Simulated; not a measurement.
# Au4, PBEsol: a self-consistent calculation at fixed positions

Program: an electronic-structure code (development build), plane waves with its own PAW datasets. The cell is strained, with displaced atoms. It was generated, and needn't be a real material.

## Input

Lengths are in Å, energies in eV and positions fractional. Keys for the starting density, mixing and convergence are left out.

```yaml
crystal:
  lattice:
    - [-4.08791, 0.066554, 0.012097]
    - [-0.012097, -0.062136, 3.948413]
    - [-2.116557, 4.197518, 1.918119]
  atoms:
    - { symbol: Au, position: [0.055002, 0.085188, 0.977514] }
    - { symbol: Au, position: [0.575171, 0.468203, 0.949522] }
    - { symbol: Au, position: [0.298144, 0.759315, 0.441654] }
    - { symbol: Au, position: [0.750095, 0.231768, 0.505623] }
kpoints:
  mp_grid: { grid: [5, 5, 4], shift: [0.5, 0.0, 0.0] }
magnetization:
  spin_polarized: false
scf:
  occupations: { method: fermi_dirac }
  lower_state_search: "off"
hamiltonian:
  pseudopotentials: { kind: paw }
  xc: pbesol
basis:
  ecutwfc: 420
```

## Result

- Free energy: -52027.4107 eV per cell, -13006.8527 eV per atom (its zero depends on the PAW datasets)
- Energy extrapolated to zero smearing: -52027.3895 eV per cell
- Valence electrons: 76
- k-points at the start of the run: 51
- Spin: not polarised

Electrons near each atom are the smooth valence density's integral over a sphere (radii in Å: Au 1.40). The spheres may overlap, only waves up to 11 Å⁻¹ are summed, and the values aren't ionic charges.

| Atom | Electrons |
|---|---|
| Au 1 | 18.07 |
| Au 2 | 18.08 |
| Au 3 | 17.89 |
| Au 4 | 17.97 |

Long-wave Fourier components of the smooth valence density, as its integral over the cell times exp(-iG·r), in electrons:

| h k l | d, Å | Re | Im |
|---|---|---|---|
| 0 0 1 | 4.192 | 0.10 | 1.89 |
| 1 0 1 | 3.721 | -1.49 | -0.68 |
| 1 0 0 | 3.627 | -3.33 | 2.18 |
| 0 1 0 | 3.614 | 0.70 | -9.48 |
| 0 1 1 | 3.530 | 3.69 | -11.1 |
| 1 1 1 | 2.849 | -2.90 | -7.95 |
| 1 -1 0 | 2.829 | -2.22 | -0.86 |
| 1 -1 1 | 2.395 | 35.5 | -0.46 |
| 1 1 2 | 2.357 | 33.2 | 1.78 |
| 1 1 0 | 2.356 | 31.7 | -11.5 |
| 1 0 2 | 2.342 | 4.48 | -1.22 |
| 0 1 -1 | 2.315 | -6.85 | -3.83 |
| 1 -1 -1 | 2.298 | 29.3 | -12.5 |
| 1 0 -1 | 2.273 | 7.20 | 0.24 |

This state isn't known to be the ground state.
